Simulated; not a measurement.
# AsCu4, HSE06: a self-consistent calculation at fixed positions

Program: an electronic-structure code (development build), plane waves with its own PAW datasets. The cell is a crystal's, with a point defect. It was generated, and needn't be a real material.

## Input

Lengths are in Å, energies in eV and positions fractional. Keys for the starting density, mixing and convergence are left out.

```yaml
crystal:
  lattice:
    - [3.761092, -0.081408, 0.026679]
    - [-0.081408, 3.818084, 0.010628]
    - [0.041849, 0.016671, 5.988464]
  atoms:
    - { symbol: As, position: [0.952537, 0.527412, 0.671583] }
    - { symbol: Cu, position: [0.035678, 0.02001, 0.038546] }
    - { symbol: Cu, position: [0.457938, 0.503753, 0.97571] }
    - { symbol: Cu, position: [0.01292, 0.498779, 0.275824] }
    - { symbol: Cu, position: [0.497979, 0.953183, 0.71512] }
kpoints:
  mp_grid: { grid: [3, 3, 2], shift: [0, 0, 0] }
magnetization:
  spin_polarized: false
scf:
  occupations: { method: fermi_dirac, width: 0.02 }
hamiltonian:
  pseudopotentials: { kind: paw }
  xc: hse06
basis:
  ecutwfc: 420
```

## Result

The hybrid ran on the mesh above. Its free energy and density were then corrected to a 5×5×3 mesh, by adding the change that a PBE run showed between the two meshes.

- Free energy: -31352.1251 eV per cell, -6270.4250 eV per atom (its zero depends on the PAW datasets)
- Valence electrons: 91
- k-points at the start of the run: 10
- Spin: not polarised

Electrons near each atom are the smooth valence density's integral over a sphere (radii in Å: As 1.40, Cu 1.40). The spheres may overlap, only waves up to 11 Å⁻¹ are summed, and the values aren't ionic charges.

| Atom | Electrons |
|---|---|
| As 1 | 14.03 |
| Cu 2 | 18.50 |
| Cu 3 | 18.65 |
| Cu 4 | 18.52 |
| Cu 5 | 18.59 |

Long-wave Fourier components of the smooth valence density, as its integral over the cell times exp(-iG·r), in electrons:

| h k l | d, Å | Re | Im |
|---|---|---|---|
| 0 0 1 | 5.988 | 21.6 | 9.94 |
| 0 1 0 | 3.815 | -12.1 | 4.85 |
| 1 0 0 | 3.758 | 11.0 | -5.88 |
| 0 1 1 | 3.227 | -2.66 | 10.6 |
| 0 1 -1 | 3.209 | 10.3 | -17.2 |
| 1 0 1 | 3.204 | -7.98 | -34.7 |
| 1 0 -1 | 3.163 | -0.05 | 17.9 |
| 0 0 2 | 2.994 | -5.78 | -12.2 |
| 1 -1 0 | 2.737 | -8.43 | 3.51 |
| 1 1 0 | 2.622 | -9.59 | -5.72 |
| 1 -1 1 | 2.495 | 34.1 | -4.12 |
| 1 -1 -1 | 2.483 | 33.8 | 10.7 |
| 1 1 1 | 2.414 | 37.3 | -7.74 |
| 1 1 -1 | 2.389 | 28.7 | 7.51 |

This state isn't known to be the ground state.
